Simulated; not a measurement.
# Pt3BPr, PBE: a self-consistent calculation at fixed positions

Program: an electronic-structure code (development build), plane waves with its own PAW datasets. The cell is a crystal's, with a point defect. It was generated, and needn't be a real material.

## Input

Lengths are in Å, energies in eV and positions fractional. Keys for the starting density, mixing and convergence are left out.

```yaml
crystal:
  lattice:
    - [4.174251, 0.044142, -0.004242]
    - [0.044142, 4.01571, -0.033893]
    - [-0.005374, -0.042937, 5.030446]
  atoms:
    - { symbol: Pt, position: [0.96984, 0.485875, 0.523242] }
    - { symbol: Pt, position: [0.467527, 0.996152, 0.484094] }
    - { symbol: B, position: [0.524273, 0.51291, 0.671728] }
    - { symbol: Pt, position: [0.011659, 0.035483, 0.975136] }
    - { symbol: Pr, position: [0.520043, 0.521395, 0.12472] }
kpoints:
  mp_grid: { grid: [4, 5, 4], shift: [0.0, 0.0, 0.5] }
magnetization:
  spin_polarized: false
scf:
  occupations: { method: fermi_dirac }
  lower_state_search: "off"
hamiltonian:
  pseudopotentials: { kind: paw }
  xc: pbe
basis:
  ecutwfc: 420
```

## Result

- Free energy: -44659.3742 eV per cell, -8931.8748 eV per atom (its zero depends on the PAW datasets)
- Energy extrapolated to zero smearing: -44659.2037 eV per cell
- Valence electrons: 70
- k-points at the start of the run: 40
- Spin: not polarised

Electrons near each atom are the smooth valence density's integral over a sphere (radii in Å: Pt 1.40, B 1.15, Pr 1.40). The spheres may overlap, only waves up to 11 Å⁻¹ are summed, and the values aren't ionic charges.

| Atom | Electrons |
|---|---|
| Pt 1 | 17.09 |
| Pt 2 | 17.11 |
| B 3 | 3.13 |
| Pt 4 | 16.83 |
| Pr 5 | 10.81 |

Long-wave Fourier components of the smooth valence density, as its integral over the cell times exp(-iG·r), in electrons:

| h k l | d, Å | Re | Im |
|---|---|---|---|
| 0 0 1 | 5.030 | -9.19 | -1.62 |
| 1 0 0 | 4.173 | 3.72 | 0.17 |
| 0 1 0 | 4.015 | 3.47 | -2.62 |
| 1 0 -1 | 3.215 | 7.83 | -7.77 |
| 1 0 1 | 3.209 | 7.69 | 7.22 |
| 0 1 -1 | 3.164 | 6.26 | -3.07 |
| 0 1 1 | 3.112 | 8.21 | 0.45 |
| 1 1 0 | 2.925 | -3.79 | -10.1 |
| 1 -1 0 | 2.863 | -3.70 | -1.41 |
| 1 1 -1 | 2.544 | 28.5 | 2.30 |
| 0 0 2 | 2.515 | 25.3 | -2.89 |
| 1 1 1 | 2.514 | 28.0 | 0.23 |
| 1 -1 1 | 2.500 | 28.5 | 2.81 |
| 1 -1 -1 | 2.476 | 28.4 | 4.85 |

This state isn't known to be the ground state.
